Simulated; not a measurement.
# Fe2S4Cs4, a composed functional: a self-consistent calculation at fixed positions

Program: an electronic-structure code (development build), plane waves with its own PAW datasets. The cell is a known structure type with other elements put in, at an estimated volume. It was generated, and needn't be a real material.

## Input

Lengths are in Å, energies in eV and positions fractional. Keys for the starting density, mixing and convergence are left out.

```yaml
crystal:
  lattice:
    - [0.0, 0.0, 6.484589]
    - [7.672521, 0.0, 0.0]
    - [3.83626, 6.966333, -3.242295]
  atoms:
    - { symbol: Fe, position: [0.25, 0.0, 0.0] }
    - { symbol: Fe, position: [0.75, 0.0, 0.0] }
    - { symbol: S, position: [0.9047, 0.2732, 0.8094] }
    - { symbol: S, position: [0.0953, 0.7268, 0.1906] }
    - { symbol: S, position: [0.5953, 0.0826, 0.1906] }
    - { symbol: S, position: [0.4047, 0.9174, 0.8094] }
    - { symbol: Cs, position: [0.1504, 0.1924, 0.3008] }
    - { symbol: Cs, position: [0.8496, 0.8076, 0.6992] }
    - { symbol: Cs, position: [0.3496, 0.4932, 0.6992] }
    - { symbol: Cs, position: [0.6504, 0.5068, 0.3008] }
kpoints:
  mp_grid: { grid: [2, 2, 2], shift: [0, 0, 0] }
magnetization:
  spin_polarized: false
scf:
  occupations: { method: fermi_dirac }
hamiltonian:
  pseudopotentials: { kind: paw }
  xc:
    exchange: hjs_pbesol
    correlation: pbesol
    exx: { coeff: 0.215, omega: 0.229 }
basis:
  ecutwfc: 420
```

## Result

The hybrid ran on the mesh above. Its free energy and density were then corrected to a 3×3×3 mesh, by adding the change that a PBEsol run showed between the two meshes.

- Free energy: -34910.5530 eV per cell, -3491.0553 eV per atom (its zero depends on the PAW datasets)
- Valence electrons: 92
- k-points at the start of the run: 5
- Spin: not polarised

Electrons near each atom are the smooth valence density's integral over a sphere (radii in Å: Fe 1.40, S 1.32, Cs 1.40). The spheres may overlap, only waves up to 11 Å⁻¹ are summed, and the values aren't ionic charges.

| Atom | Electrons |
|---|---|
| Fe 1 | 15.22 |
| Fe 2 | 15.22 |
| S 3 | 5.22 |
| S 4 | 5.22 |
| S 5 | 5.22 |
| S 6 | 5.22 |
| Cs 7 | 6.69 |
| Cs 8 | 6.69 |
| Cs 9 | 6.69 |
| Cs 10 | 6.69 |

Long-wave Fourier components of the smooth valence density, as its integral over the cell times exp(-iG·r), in electrons:

| h k l | d, Å | Re | Im |
|---|---|---|---|
| 0 0 1 | 6.966 | 28.7 | 0.00 |
| 0 1 0 | 6.721 | 28.3 | 0.00 |
| 0 1 1 | 6.721 | 28.3 | 0.00 |
| 1 1 1 | 4.037 | -1.65 | 0.00 |
| 1 1 -1 | 4.037 | 1.65 | 0.00 |
| 1 -1 0 | 4.037 | 1.65 | 0.00 |
| 1 -1 -2 | 4.037 | -1.65 | 0.00 |
| 0 1 2 | 3.973 | 33.9 | 0.00 |
| 0 1 -1 | 3.973 | 33.9 | 0.00 |
| 0 2 1 | 3.836 | 9.27 | 0.00 |
| 0 0 2 | 3.483 | 2.00 | 0.00 |
| 0 2 0 | 3.360 | 22.9 | 0.00 |
| 0 2 2 | 3.360 | 22.9 | 0.00 |
| 2 0 -1 | 3.242 | 2.28 | 0.00 |

This state isn't known to be the ground state.
